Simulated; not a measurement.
# Ge2Ni2Co2, a composed functional: a self-consistent calculation at fixed positions

Program: an electronic-structure code (development build), plane waves with its own PAW datasets. The cell is a known structure type with other elements put in, at an estimated volume. It was generated, and needn't be a real material.

## Input

Lengths are in Å, energies in eV and positions fractional. Keys for the starting density, mixing and convergence are left out.

```yaml
crystal:
  lattice:
    - [3.620116, 0.0, 0.0]
    - [0.0, 3.620116, 0.0]
    - [0.0, 0.0, 5.932968]
  atoms:
    - { symbol: Ge, position: [0.0, 0.5, 0.81] }
    - { symbol: Ge, position: [0.5, 0.0, 0.19] }
    - { symbol: Ni, position: [0.0, 0.5, 0.31] }
    - { symbol: Ni, position: [0.5, 0.0, 0.69] }
    - { symbol: Co, position: [0.0, 0.0, 0.0] }
    - { symbol: Co, position: [0.5, 0.5, 0.0] }
kpoints:
  mp_grid: { grid: [5, 5, 3], shift: [0.5, 0.5, 0.0] }
magnetization:
  spin_polarized: false
scf:
  occupations: { method: methfessel_paxton, width: 0.063 }
  lower_state_search: "off"
hamiltonian:
  pseudopotentials: { kind: paw }
  xc: { exchange: slater, correlation: pbe }
basis:
  ecutwfc: 420
```

## Result

- Free energy: -29913.1382 eV per cell, -4985.5230 eV per atom (its zero depends on the PAW datasets)
- Energy extrapolated to zero smearing: -29913.1383 eV per cell
- Valence electrons: 98
- k-points at the start of the run: 12
- Spin: not polarised

Electrons near each atom are the smooth valence density's integral over a sphere (radii in Å: Ge 1.40, Ni 1.38, Co 1.39). The spheres may overlap, only waves up to 11 Å⁻¹ are summed, and the values aren't ionic charges.

| Atom | Electrons |
|---|---|
| Ge 1 | 14.00 |
| Ge 2 | 14.00 |
| Ni 3 | 17.48 |
| Ni 4 | 17.48 |
| Co 5 | 18.04 |
| Co 6 | 18.04 |

Long-wave Fourier components of the smooth valence density, as the integral over the cell of the density times exp(-iG·r), in electrons:

| h k l | d, Å | Re | Im |
|---|---|---|---|
| 0 0 1 | 5.933 | 28.2 | 0.00 |
| 0 1 1 | 3.090 | 0.00 | 7.40 |
| 0 1 -1 | 3.090 | 0.00 | -7.40 |
| 1 0 1 | 3.090 | 0.00 | -7.40 |
| 1 0 -1 | 3.090 | 0.00 | 7.40 |
| 0 0 2 | 2.966 | -8.53 | 0.00 |
| 1 1 0 | 2.560 | -19.2 | 0.00 |
| 1 -1 0 | 2.560 | -19.2 | 0.00 |
| 1 1 1 | 2.350 | 24.2 | 0.00 |
| 1 1 -1 | 2.350 | 24.2 | 0.00 |
| 1 -1 1 | 2.350 | 24.2 | 0.00 |
| 1 -1 -1 | 2.350 | 24.2 | 0.00 |
| 0 1 2 | 2.295 | 0.00 | -27.0 |
| 0 1 -2 | 2.295 | 0.00 | 27.0 |

This state isn't known to be the ground state. Spin polarisation was switched off, and a magnetic state may lie much lower.
